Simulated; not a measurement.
# Ba3, PBE: a self-consistent calculation at fixed positions

Program: an electronic-structure code (development build), plane waves with its own PAW datasets. The system is an isolated atom, molecule or cluster in a periodic box.

## Input

Lengths are in Å, energies in eV and positions fractional. Keys for the starting density, mixing and convergence are left out.

```yaml
crystal:
  lattice:
    - [14.992223, 0.0, 0.0]
    - [0.0, 14.992223, 0.0]
    - [0.0, 0.0, 14.992223]
  atoms:
    - { symbol: Ba, position: [0.5, 0.5, 0.5] }
    - { symbol: Ba, position: [0.5, 0.5, 0.243534917] }
    - { symbol: Ba, position: [0.5, 0.5, 0.756465083] }
  symmetry: { detect: false, time_reversal: true }
kpoints:
  mp_grid: { grid: [1, 1, 1], shift: [0.0, 0.0, 0.0] }
magnetization:
  spin_polarized: false
scf:
  occupations: { method: fermi_dirac }
  lower_state_search: "off"
hamiltonian:
  pseudopotentials: { kind: paw }
  xc: pbe
basis:
  ecutwfc: 420
```

## Result

- Free energy: -17843.6712 eV per cell, -5947.8904 eV per atom (its zero depends on the PAW datasets)
- Energy extrapolated to zero smearing: -17843.4731 eV per cell
- Valence electrons: 30
- k-points at the start of the run: 1
- Spin: not polarised

Electrons near each atom are the smooth valence density's integral over a sphere (radii in Å: Ba 1.40). The spheres may overlap, only waves up to 11 Å⁻¹ are summed, and the values aren't ionic charges.

| Atom | Electrons |
|---|---|
| Ba 1 | 7.36 |
| Ba 2 | 7.28 |
| Ba 3 | 7.28 |

Long-wave Fourier components of the smooth valence density, as its integral over the cell times exp(-iG·r), in electrons:

| h k l | d, Å | Re | Im |
|---|---|---|---|
| 0 0 1 | 14.992 | -8.78 | 0.00 |
| 0 1 0 | 14.992 | -28.3 | 0.00 |
| 1 0 0 | 14.992 | -28.3 | 0.00 |
| 0 1 1 | 10.601 | 8.32 | 0.00 |
| 0 1 -1 | 10.601 | 8.32 | 0.00 |
| 1 0 1 | 10.601 | 8.32 | 0.00 |
| 1 0 -1 | 10.601 | 8.32 | 0.00 |
| 1 1 0 | 10.601 | 26.7 | 0.00 |
| 1 -1 0 | 10.601 | 26.7 | 0.00 |
| 1 1 1 | 8.656 | -7.90 | 0.00 |
| 1 1 -1 | 8.656 | -7.90 | 0.00 |
| 1 -1 1 | 8.656 | -7.90 | 0.00 |
| 1 -1 -1 | 8.656 | -7.90 | 0.00 |
| 0 0 2 | 7.496 | -8.10 | 0.00 |

This state isn't known to be the ground state.
